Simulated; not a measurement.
# WCu2S4, r2SCAN: a self-consistent calculation at fixed positions

Program: an electronic-structure code (development build), plane waves with its own PAW datasets. The cell is strained, with displaced atoms. It was generated, and needn't be a real material.

## Input

Lengths are in Å, energies in eV and positions fractional. Keys for the starting density, mixing and convergence are left out.

```yaml
crystal:
  lattice:
    - [0.003564, 5.459631, -0.008166]
    - [5.471318, 0.003564, 0.014956]
    - [2.723611, 2.739148, -5.034971]
  atoms:
    - { symbol: W, position: [0.003077, 0.001778, 0.992616] }
    - { symbol: Cu, position: [0.011669, 0.502817, 0.997924] }
    - { symbol: Cu, position: [0.490182, 0.99022, 0.006844] }
    - { symbol: S, position: [0.362255, 0.361787, 0.76363] }
    - { symbol: S, position: [0.640198, 0.123358, 0.236357] }
    - { symbol: S, position: [0.887073, 0.893509, 0.748771] }
    - { symbol: S, position: [0.111286, 0.64615, 0.234563] }
kpoints:
  mp_grid: { grid: [4, 4, 4], shift: [0.0, 0.5, 0.5] }
magnetization:
  spin_polarized: false
scf:
  occupations: { method: fermi_dirac }
  lower_state_search: "off"
hamiltonian:
  pseudopotentials: { kind: paw }
  xc: r2scan
basis:
  ecutwfc: 500
```

## Result

- Free energy: -27286.6778 eV per cell, -3898.0968 eV per atom (its zero depends on the PAW datasets)
- Energy extrapolated to zero smearing: -27286.6776 eV per cell
- Valence electrons: 76
- k-points at the start of the run: 32
- Spin: not polarised

Electrons near each atom are the smooth valence density's integral over a sphere (radii in Å: W 1.40, Cu 1.40, S 1.32). The spheres may overlap, only waves up to 11 Å⁻¹ are summed, and the values aren't ionic charges.

| Atom | Electrons |
|---|---|
| W 1 | 13.04 |
| Cu 2 | 18.95 |
| Cu 3 | 18.93 |
| S 4 | 5.55 |
| S 5 | 5.50 |
| S 6 | 5.54 |
| S 7 | 5.63 |

Long-wave Fourier components of the smooth valence density, as the integral over the cell of the density times exp(-iG·r), in electrons:

| h k l | d, Å | Re | Im |
|---|---|---|---|
| 0 0 1 | 5.038 | 46.0 | 0.01 |
| 0 1 0 | 4.819 | 11.6 | 1.00 |
| 1 0 1 | 4.806 | 11.3 | -1.40 |
| 0 1 1 | 4.797 | 11.3 | 0.66 |
| 1 0 0 | 4.794 | 11.5 | -2.40 |
| 1 1 1 | 3.867 | -22.6 | 0.69 |
| 1 -1 0 | 3.862 | -22.6 | 0.54 |
| 1 -1 1 | 3.074 | -22.6 | 12.2 |
| 1 1 0 | 3.070 | -21.3 | 10.1 |
| 1 1 2 | 3.065 | -21.8 | -9.86 |
| 1 -1 -1 | 3.056 | -21.8 | -10.7 |
| 0 1 -1 | 2.869 | 6.07 | 1.33 |
| 1 0 2 | 2.865 | 6.56 | -0.31 |
| 1 0 -1 | 2.857 | 6.20 | -3.30 |

This state isn't known to be the ground state.
